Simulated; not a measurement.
# GdNi3, PBE: a self-consistent calculation at fixed positions

Program: an electronic-structure code (development build), plane waves with its own PAW datasets. The cell is a known structure type with other elements put in, at an estimated volume. It was generated, and needn't be a real material.

## Input

Lengths are in Å, energies in eV and positions fractional. Keys for the starting density, mixing and convergence are left out.

```yaml
crystal:
  lattice:
    - [0.0, 3.34572134, 3.34572134]
    - [3.34572134, 0.0, 3.34572134]
    - [3.34572134, 3.34572134, 0.0]
  atoms:
    - { symbol: Gd, position: [0.0, 0.0, 0.0] }
    - { symbol: Ni, position: [0.5, 0.5, 0.5] }
    - { symbol: Ni, position: [0.25, 0.25, 0.25] }
    - { symbol: Ni, position: [0.75, 0.75, 0.75] }
kpoints:
  mp_grid: { grid: [5, 5, 5], shift: [0.0, 0.0, 0.0] }
magnetization:
  spin_polarized: true
scf:
  occupations: { method: fermi_dirac }
hamiltonian:
  pseudopotentials: { kind: paw }
  xc: pbe
basis:
  ecutwfc: 420
```

## Result

- Free energy: -26850.8328 eV per cell, -6712.7082 eV per atom (its zero depends on the PAW datasets)
- Energy extrapolated to zero smearing: -26850.7395 eV per cell
- Valence electrons: 72
- k-points at the start of the run: 10
- Spin: collinear
- Total spin moment of the cell: about 7.4 μB

Electrons near each atom are the smooth valence density's integral over a sphere (radii in Å: Gd 1.40, Ni 1.38). The spheres may overlap, only waves up to 11 Å⁻¹ are summed, and the values aren't ionic charges. The spin moments are the program's own, from other spheres that don't overlap.

| Atom | Electrons | Spin moment, μB |
|---|---|---|
| Gd 1 | 15.73 | 6.94 |
| Ni 2 | 17.16 | 0.30 |
| Ni 3 | 17.29 | 0.02 |
| Ni 4 | 17.29 | 0.02 |

Long-wave Fourier components of the smooth valence density, as its integral over the cell times exp(-iG·r), in electrons:

| h k l | d, Å | Re | Im |
|---|---|---|---|
| 0 0 1 | 3.863 | -2.56 | 0.00 |
| 0 1 0 | 3.863 | -2.56 | 0.00 |
| 1 0 0 | 3.863 | -2.56 | 0.00 |
| 1 1 1 | 3.863 | -2.56 | 0.00 |
| 0 1 1 | 3.346 | -2.97 | 0.00 |
| 1 0 1 | 3.346 | -2.97 | 0.00 |
| 1 1 0 | 3.346 | -2.97 | 0.00 |
| 0 1 -1 | 2.366 | 43.7 | 0.00 |
| 1 0 -1 | 2.366 | 43.7 | 0.00 |
| 1 1 2 | 2.366 | 43.7 | 0.00 |
| 1 2 1 | 2.366 | 43.7 | 0.00 |
| 1 -1 0 | 2.366 | 43.7 | 0.00 |
| 2 1 1 | 2.366 | 43.7 | 0.00 |
| 0 1 2 | 2.018 | -3.94 | 0.00 |

This state isn't known to be the ground state.
